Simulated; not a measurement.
# Cu3Sb2, r2SCAN +U with spin-orbit coupling: a self-consistent calculation at fixed positions

Program: an electronic-structure code (development build), plane waves with its own PAW datasets. The cell is a known structure type with other elements put in, at an estimated volume. It was generated, and needn't be a real material.

## Input

Lengths are in Å, energies in eV and positions fractional. Keys for the starting density, mixing and convergence are left out.

```yaml
crystal:
  lattice:
    - [4.459111, 0.0, 0.0]
    - [-2.229555, 3.861705, 0.0]
    - [0.0, 0.0, 7.049716]
  atoms:
    - { symbol: Cu, position: [0.3333, 0.6667, 0.63], spin: 1, spin_axis: [0.0, 0.0, 1.0] }
    - { symbol: Cu, position: [0.6667, 0.3333, 0.37], spin: 1, spin_axis: [0.0, 0.0, 1.0] }
    - { symbol: Sb, position: [0.3333, 0.6667, 0.235] }
    - { symbol: Sb, position: [0.6667, 0.3333, 0.765] }
    - { symbol: Cu, position: [0.0, 0.0, 0.0], spin: 1, spin_axis: [0.0, 0.0, 1.0] }
kpoints:
  mp_grid: { grid: [5, 5, 3], shift: [0.0, 0.0, 0.5] }
magnetization:
  noncollinear: true
  spin_orbit: true
scf:
  occupations: { method: fermi_dirac }
hamiltonian:
  pseudopotentials: { kind: paw_fr }
  xc: r2scan
  hubbard:
    projectors: all-electron-ortho-atomic
    sites: [{ species: Cu, l: d, u_eff: 6.77 }]
basis:
  ecutwfc: 500
```

## Result

- Free energy: -32861.3518 eV per cell, -6572.2704 eV per atom (its zero depends on the PAW datasets)
- Energy extrapolated to zero smearing: -32861.2973 eV per cell
- Valence electrons: 87
- k-points at the start of the run: 24
- Spin: spinor wavefunctions, with every site's spin moment under 0.01 μB

Electrons near each atom are the smooth valence density's integral over a sphere (radii in Å: Cu 1.40, Sb 1.40). The spheres may overlap, only waves up to 11 Å⁻¹ are summed, and the values aren't ionic charges.

| Atom | Electrons |
|---|---|
| Cu 1 | 18.34 |
| Cu 2 | 18.34 |
| Sb 3 | 12.97 |
| Sb 4 | 12.97 |
| Cu 5 | 18.10 |

Eigenvalues of the Hubbard occupation matrices (spin and orbital together):

- Cu 1 3d: 0.98 0.98 0.98 0.98 0.99 0.99 0.99 0.99 0.99 0.99
- Cu 2 3d: 0.98 0.98 0.98 0.98 0.99 0.99 0.99 0.99 0.99 0.99
- Cu 5 3d: 0.98 0.98 0.98 0.98 1.00 1.00 1.00 1.00 1.00 1.00

Long-wave Fourier components of the smooth valence density, as its integral over the cell times exp(-iG·r), in electrons:

| h k l | d, Å | Re | Im |
|---|---|---|---|
| 0 0 1 | 7.050 | -4.16 | 0.00 |
| 0 1 0 | 3.862 | -10.5 | 0.00 |
| 1 0 0 | 3.862 | -10.5 | 0.00 |
| 1 -1 0 | 3.862 | -10.6 | 0.00 |
| 0 0 2 | 3.525 | -5.97 | 0.00 |
| 0 1 1 | 3.387 | 22.2 | 0.00 |
| 0 1 -1 | 3.387 | 27.6 | 0.00 |
| 1 0 1 | 3.387 | 27.6 | 0.00 |
| 1 0 -1 | 3.387 | 22.2 | 0.00 |
| 1 -1 1 | 3.387 | 22.2 | 0.00 |
| 1 -1 -1 | 3.387 | 27.6 | 0.00 |
| 0 1 2 | 2.603 | 48.2 | 0.00 |
| 0 1 -2 | 2.603 | -3.93 | 0.00 |
| 1 0 2 | 2.603 | -3.93 | 0.00 |

This state isn't known to be the ground state.
